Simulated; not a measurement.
# Cr2O4, r2SCAN: a self-consistent calculation at fixed positions

Program: an electronic-structure code (development build), plane waves with its own PAW datasets. The cell is a known structure type with other elements put in, at an estimated volume. It was generated, and needn't be a real material.

## Input

Lengths are in Å, energies in eV and positions fractional. Keys for the starting density, mixing and convergence are left out.

```yaml
crystal:
  lattice:
    - [4.48402276, 0.0, 0.0]
    - [0.0, 4.48402276, 0.0]
    - [0.0, 0.0, 2.94757988]
  atoms:
    - { symbol: Cr, position: [0.0, 0.0, 0.0], spin: 2.0 }
    - { symbol: Cr, position: [0.5, 0.5, 0.5], spin: 2.0 }
    - { symbol: O, position: [0.304, 0.304, 0.0] }
    - { symbol: O, position: [0.696, 0.696, 0.0] }
    - { symbol: O, position: [0.804, 0.196, 0.5] }
    - { symbol: O, position: [0.196, 0.804, 0.5] }
kpoints:
  mp_grid: { grid: [4, 4, 6], shift: [0.0, 0.0, 0.0] }
magnetization:
  spin_polarized: true
scf:
  occupations: { method: fermi_dirac, width: 0.0855 }
hamiltonian:
  pseudopotentials: { kind: paw }
  xc: r2scan
basis:
  ecutwfc: 500
```

## Result

- Free energy: -9042.3832 eV per cell, -1507.0639 eV per atom (its zero depends on the PAW datasets)
- Energy extrapolated to zero smearing: -9042.3670 eV per cell
- Valence electrons: 52
- k-points at the start of the run: 24
- Spin: collinear
- Total spin moment of the cell: about 4.0 μB

Electrons near each atom are the smooth valence density's integral over a sphere (radii in Å: Cr 1.40, O 0.95). The spheres may overlap, only waves up to 11 Å⁻¹ are summed, and the values aren't ionic charges. The spin moments are the program's own, from other spheres that don't overlap.

| Atom | Electrons | Spin moment, μB |
|---|---|---|
| Cr 1 | 14.41 | 1.91 |
| Cr 2 | 14.41 | 1.91 |
| O 3 | 5.74 | -0.14 |
| O 4 | 5.74 | -0.14 |
| O 5 | 5.74 | -0.14 |
| O 6 | 5.74 | -0.14 |

Long-wave Fourier components of the smooth valence density, as its integral over the cell times exp(-iG·r), in electrons:

| h k l | d, Å | Re | Im |
|---|---|---|---|
| 1 1 0 | 3.171 | 21.0 | 0.00 |
| 1 -1 0 | 3.171 | 21.0 | 0.00 |
| 0 1 1 | 2.463 | 10.8 | 0.00 |
| 0 1 -1 | 2.463 | 10.8 | 0.00 |
| 1 0 1 | 2.463 | 10.8 | 0.00 |
| 1 0 -1 | 2.463 | 10.8 | 0.00 |
| 0 2 0 | 2.242 | 3.93 | 0.00 |
| 2 0 0 | 2.242 | 3.93 | 0.00 |
| 1 1 1 | 2.159 | -11.9 | 0.00 |
| 1 1 -1 | 2.159 | -11.9 | 0.00 |
| 1 -1 1 | 2.159 | 11.9 | 0.00 |
| 1 -1 -1 | 2.159 | 11.9 | 0.00 |
| 1 2 0 | 2.005 | 7.24 | 0.00 |
| 1 -2 0 | 2.005 | -7.24 | 0.00 |

This state isn't known to be the ground state.
